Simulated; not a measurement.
# Hg2Ca2Zn2, r2SCAN: a self-consistent calculation at fixed positions

Program: an electronic-structure code (development build), plane waves with its own PAW datasets. The cell is a known structure type with other elements put in, at an estimated volume. It was generated, and needn't be a real material.

## Input

Lengths are in Å, energies in eV and positions fractional. Keys for the starting density, mixing and convergence are left out.

```yaml
crystal:
  lattice:
    - [4.543227, 0.0, 0.0]
    - [-2.271613, 3.934551, 0.0]
    - [0.0, 0.0, 6.818079]
  atoms:
    - { symbol: Hg, position: [0.3333, 0.6667, 0.25] }
    - { symbol: Hg, position: [0.6666, 0.3333, 0.75] }
    - { symbol: Ca, position: [0.0, 0.0, 0.0] }
    - { symbol: Ca, position: [0.0, 0.0, 0.5] }
    - { symbol: Zn, position: [0.3333, 0.6667, 0.75] }
    - { symbol: Zn, position: [0.6666, 0.3333, 0.25] }
kpoints:
  mp_grid: { grid: [5, 5, 3], shift: [0.0, 0.0, 0.0] }
magnetization:
  spin_polarized: false
scf:
  occupations: { method: fermi_dirac }
  lower_state_search: "off"
hamiltonian:
  pseudopotentials: { kind: paw }
  xc: r2scan
basis:
  ecutwfc: 500
```

## Result

- Free energy: -37952.6204 eV per cell, -6325.4367 eV per atom (its zero depends on the PAW datasets)
- Energy extrapolated to zero smearing: -37952.5626 eV per cell
- Valence electrons: 84
- k-points at the start of the run: 18
- Spin: not polarised

Electrons near each atom are the smooth valence density's integral over a sphere (radii in Å: Hg 1.40, Ca 1.40, Zn 1.40). The spheres may overlap, only waves up to 11 Å⁻¹ are summed, and the values aren't ionic charges.

| Atom | Electrons |
|---|---|
| Hg 1 | 18.78 |
| Hg 2 | 18.78 |
| Ca 3 | 8.55 |
| Ca 4 | 8.55 |
| Zn 5 | 11.40 |
| Zn 6 | 11.40 |

Long-wave Fourier components of the smooth valence density, as its integral over the cell times exp(-iG·r), in electrons:

| h k l | d, Å | Re | Im |
|---|---|---|---|
| 0 1 0 | 3.935 | -11.0 | 0.00 |
| 1 0 0 | 3.935 | -11.0 | -0.01 |
| 1 -1 0 | 3.935 | -11.0 | -0.01 |
| 0 0 2 | 3.409 | -33.4 | 0.00 |
| 0 1 1 | 3.408 | 8.22 | 0.00 |
| 0 1 -1 | 3.408 | -8.22 | 0.00 |
| 1 0 1 | 3.408 | -8.22 | 0.00 |
| 1 0 -1 | 3.408 | 8.22 | 0.00 |
| 1 -1 1 | 3.408 | 8.22 | 0.00 |
| 1 -1 -1 | 3.408 | -8.22 | 0.00 |
| 0 1 2 | 2.576 | 28.2 | 0.00 |
| 0 1 -2 | 2.576 | 28.2 | 0.00 |
| 1 0 2 | 2.576 | 28.2 | 0.01 |
| 1 0 -2 | 2.576 | 28.2 | 0.01 |

This state isn't known to be the ground state.
